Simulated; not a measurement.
# Cl7Na, a composed functional: a self-consistent calculation at fixed positions

Program: an electronic-structure code (development build), plane waves with its own PAW datasets. The system is an isolated atom, molecule or cluster in a periodic box.

## Input

Lengths are in Å, energies in eV and positions fractional. Keys for the starting density, mixing and convergence are left out.

```yaml
crystal:
  lattice:
    - [13.727365, 0.0, 0.0]
    - [0.0, 13.671658, 0.0]
    - [0.0, 0.0, 13.903261]
  atoms:
    - { symbol: Cl, position: [0.683473859, 0.364226662, 0.459392933], spin: 0.25 }
    - { symbol: Cl, position: [0.660898427, 0.609181256, 0.525416494], spin: 0.25 }
    - { symbol: Cl, position: [0.419701833, 0.695438381, 0.464568566], spin: 0.25 }
    - { symbol: Cl, position: [0.520307147, 0.496645653, 0.320904444], spin: 0.25 }
    - { symbol: Na, position: [0.516173464, 0.475222508, 0.513006548], spin: 0.25 }
    - { symbol: Cl, position: [0.458076446, 0.560381263, 0.679095556], spin: 0.25 }
    - { symbol: Cl, position: [0.481931414, 0.304561619, 0.627272271], spin: 0.25 }
    - { symbol: Cl, position: [0.316526141, 0.451020252, 0.476739804], spin: 0.25 }
kpoints:
  mp_grid: { grid: [1, 1, 1], shift: [0.0, 0.0, 0.0] }
magnetization:
  spin_polarized: true
scf:
  occupations: { method: gaussian, width: 0.0471 }
hamiltonian:
  pseudopotentials: { kind: paw }
  xc: { exchange: r2scan, correlation: pbesol }
basis:
  ecutwfc: 500
```

## Result

- Free energy: -9092.4929 eV per cell, -1136.5616 eV per atom (its zero depends on the PAW datasets)
- Energy extrapolated to zero smearing: -9092.4929 eV per cell
- Valence electrons: 58
- k-points at the start of the run: 1
- Spin: collinear
- Total spin moment of the cell: about 6.0 μB

Electrons near each atom are the smooth valence density's integral over a sphere (radii in Å: Cl 1.28, Na 1.40). The spheres may overlap, only waves up to 11 Å⁻¹ are summed, and the values aren't ionic charges. The spin moments are the program's own, from other spheres that don't overlap.

| Atom | Electrons | Spin moment, μB |
|---|---|---|
| Cl 1 | 5.91 | 0.74 |
| Cl 2 | 5.93 | 0.67 |
| Cl 3 | 5.86 | 0.90 |
| Cl 4 | 5.91 | 0.72 |
| Na 5 | 8.28 | -0.01 |
| Cl 6 | 5.94 | 0.66 |
| Cl 7 | 5.89 | 0.78 |
| Cl 8 | 5.88 | 0.78 |

Long-wave Fourier components of the smooth valence density, as its integral over the cell times exp(-iG·r), in electrons:

| h k l | d, Å | Re | Im |
|---|---|---|---|
| 0 0 1 | 13.903 | -45.8 | 2.52 |
| 1 0 0 | 13.727 | -43.6 | 1.77 |
| 0 1 0 | 13.672 | -42.4 | -1.79 |
| 1 0 1 | 9.768 | 34.5 | -5.75 |
| 1 0 -1 | 9.768 | 30.8 | 1.18 |
| 0 1 1 | 9.748 | 34.2 | 1.00 |
| 0 1 -1 | 9.748 | 31.5 | 1.38 |
| 1 1 0 | 9.687 | 34.0 | -0.99 |
| 1 -1 0 | 9.687 | 29.6 | -1.78 |
| 1 1 1 | 7.948 | -28.9 | 0.80 |
| 1 1 -1 | 7.948 | -21.2 | 2.84 |
| 1 -1 1 | 7.948 | -20.5 | 4.39 |
| 1 -1 -1 | 7.948 | -22.3 | -1.15 |
| 0 0 2 | 6.952 | 22.7 | -2.07 |

This state isn't known to be the ground state.
